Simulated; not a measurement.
# Ag2Hg4Ti2, a composed functional: a self-consistent calculation at fixed positions

Program: an electronic-structure code (development build), plane waves with its own PAW datasets. The cell is strained, with displaced atoms. It was generated, and needn't be a real material.

## Input

Lengths are in Å, energies in eV and positions fractional. Keys for the starting density, mixing and convergence are left out.

```yaml
crystal:
  lattice:
    - [4.318105, -0.021091, -0.080347]
    - [-0.021091, 4.20013, 0.085625]
    - [-0.15721, 0.167536, 8.360149]
  atoms:
    - { symbol: Ag, position: [0.011564, 0.984058, 0.001773] }
    - { symbol: Ag, position: [0.050718, 0.987829, 0.51962] }
    - { symbol: Hg, position: [0.016341, 0.502752, 0.243956] }
    - { symbol: Hg, position: [0.018472, 0.475464, 0.746741] }
    - { symbol: Hg, position: [0.511583, 0.981618, 0.246729] }
    - { symbol: Hg, position: [0.496487, 0.995977, 0.745179] }
    - { symbol: Ti, position: [0.50481, 0.479258, 0.983511] }
    - { symbol: Ti, position: [0.532087, 0.50846, 0.500905] }
kpoints:
  mp_grid: { grid: [4, 4, 2], shift: [0.0, 0.5, 0.0] }
magnetization:
  spin_polarized: false
scf:
  occupations: { method: gaussian, width: 0.1279 }
  lower_state_search: "off"
hamiltonian:
  pseudopotentials: { kind: paw }
  xc: { exchange: { rpbe: 0.52, rpw86: 0.48 }, correlation: lda }
basis:
  ecutwfc: 420
```

## Result

- Free energy: -76224.7906 eV per cell, -9528.0988 eV per atom (its zero depends on the PAW datasets)
- Energy extrapolated to zero smearing: -76224.7360 eV per cell
- Valence electrons: 142
- k-points at the start of the run: 16
- Spin: not polarised

Electrons near each atom are the smooth valence density's integral over a sphere (radii in Å: Ag 1.40, Hg 1.40, Ti 1.40). The spheres may overlap, only waves up to 11 Å⁻¹ are summed, and the values aren't ionic charges.

| Atom | Electrons |
|---|---|
| Ag 1 | 18.19 |
| Ag 2 | 18.22 |
| Hg 3 | 18.73 |
| Hg 4 | 18.81 |
| Hg 5 | 18.74 |
| Hg 6 | 18.83 |
| Ti 7 | 10.70 |
| Ti 8 | 10.70 |

Long-wave Fourier components of the smooth valence density, as its integral over the cell times exp(-iG·r), in electrons:

| h k l | d, Å | Re | Im |
|---|---|---|---|
| 0 0 1 | 8.351 | 0.22 | 3.22 |
| 1 0 0 | 4.316 | 11.8 | -6.47 |
| 0 1 0 | 4.197 | 12.5 | 2.07 |
| 0 0 2 | 4.175 | -14.0 | -5.66 |
| 1 0 -1 | 3.893 | -1.04 | 1.50 |
| 0 1 1 | 3.812 | 3.62 | -0.22 |
| 1 0 1 | 3.777 | 3.18 | 2.56 |
| 0 1 -1 | 3.691 | -3.98 | -2.04 |
| 1 0 -2 | 3.058 | 11.5 | 3.86 |
| 1 -1 0 | 3.022 | -10.9 | -2.50 |
| 0 1 2 | 3.022 | 11.0 | -2.98 |
| 1 1 0 | 2.996 | -10.7 | -3.90 |
| 1 0 2 | 2.947 | 8.98 | -5.79 |
| 0 1 -2 | 2.902 | 9.81 | 6.05 |

This state isn't known to be the ground state.
